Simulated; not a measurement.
# CdTiO3, r2SCAN0: a self-consistent calculation at fixed positions

Program: an electronic-structure code (development build), plane waves with its own PAW datasets. The cell matches entry 1010902 of the Crystallography Open Database, at 1.014 times its volume per atom.

## Input

Lengths are in Å, energies in eV and positions fractional. Keys for the starting density, mixing and convergence are left out.

```yaml
crystal:
  lattice:
    - [3.766789, 0.0, 0.0]
    - [0.0, 3.766789, 0.0]
    - [0.0, 0.0, 3.766789]
  atoms:
    - { symbol: Cd, position: [0.0, 0.0, 0.0], spin: 0.0 }
    - { symbol: Ti, position: [0.5, 0.5, 0.5], spin: 1.0 }
    - { symbol: O, position: [0.0, 0.0, 0.5], spin: 0.0 }
    - { symbol: O, position: [0.5, 0.0, 0.0], spin: 0.0 }
    - { symbol: O, position: [0.0, 0.5, 0.0], spin: 0.0 }
kpoints:
  mp_grid: { grid: [3, 3, 3], shift: [0, 0, 0] }
magnetization:
  spin_polarized: true
scf:
  occupations: { method: fermi_dirac, width: 0.1153 }
hamiltonian:
  pseudopotentials: { kind: paw }
  xc: r2scan0
basis:
  ecutwfc: 500
```

## Result

The hybrid ran on the mesh above. Its free energy and density were then corrected to a 5×5×5 mesh, by adding the change that an r2SCAN run showed between the two meshes.

- Free energy: -12468.5388 eV per cell, -2493.7078 eV per atom (its zero depends on the PAW datasets)
- Valence electrons: 50
- k-points at the start of the run: 4
- Spin: collinear
- Total spin moment of the cell: about 1.6 μB

Electrons near each atom are the smooth valence density's integral over a sphere (radii in Å: Cd 1.40, Ti 1.40, O 0.95). The spheres may overlap, only waves up to 11 Å⁻¹ are summed, and the values aren't ionic charges. The spin moments are the program's own, from other spheres that don't overlap.

| Atom | Electrons | Spin moment, μB |
|---|---|---|
| Cd 1 | 20.71 | 0.01 |
| Ti 2 | 10.33 | 1.72 |
| O 3 | 5.83 | 0.03 |
| O 4 | 5.83 | 0.03 |
| O 5 | 5.83 | 0.03 |

Long-wave Fourier components of the smooth valence density, as the integral over the cell of the density times exp(-iG·r), in electrons:

| h k l | d, Å | Re | Im |
|---|---|---|---|
| 0 0 1 | 3.767 | 11.8 | 0.00 |
| 0 1 0 | 3.767 | 11.8 | 0.00 |
| 1 0 0 | 3.767 | 11.8 | 0.00 |
| 0 1 1 | 2.663 | 14.7 | 0.00 |
| 0 1 -1 | 2.663 | 14.7 | 0.00 |
| 1 0 1 | 2.663 | 14.7 | 0.00 |
| 1 0 -1 | 2.663 | 14.7 | 0.00 |
| 1 1 0 | 2.663 | 14.7 | 0.00 |
| 1 -1 0 | 2.663 | 14.7 | 0.00 |
| 1 1 1 | 2.175 | -5.41 | 0.00 |
| 1 1 -1 | 2.175 | -5.41 | 0.00 |
| 1 -1 1 | 2.175 | -5.41 | 0.00 |
| 1 -1 -1 | 2.175 | -5.41 | 0.00 |
| 0 0 2 | 1.883 | 21.6 | 0.00 |

This state isn't known to be the ground state. The atoms' spin moments are those before the correction to the finer mesh. A hybrid can settle in a wrong state on a partly filled d or f shell, so these values are doubtful.
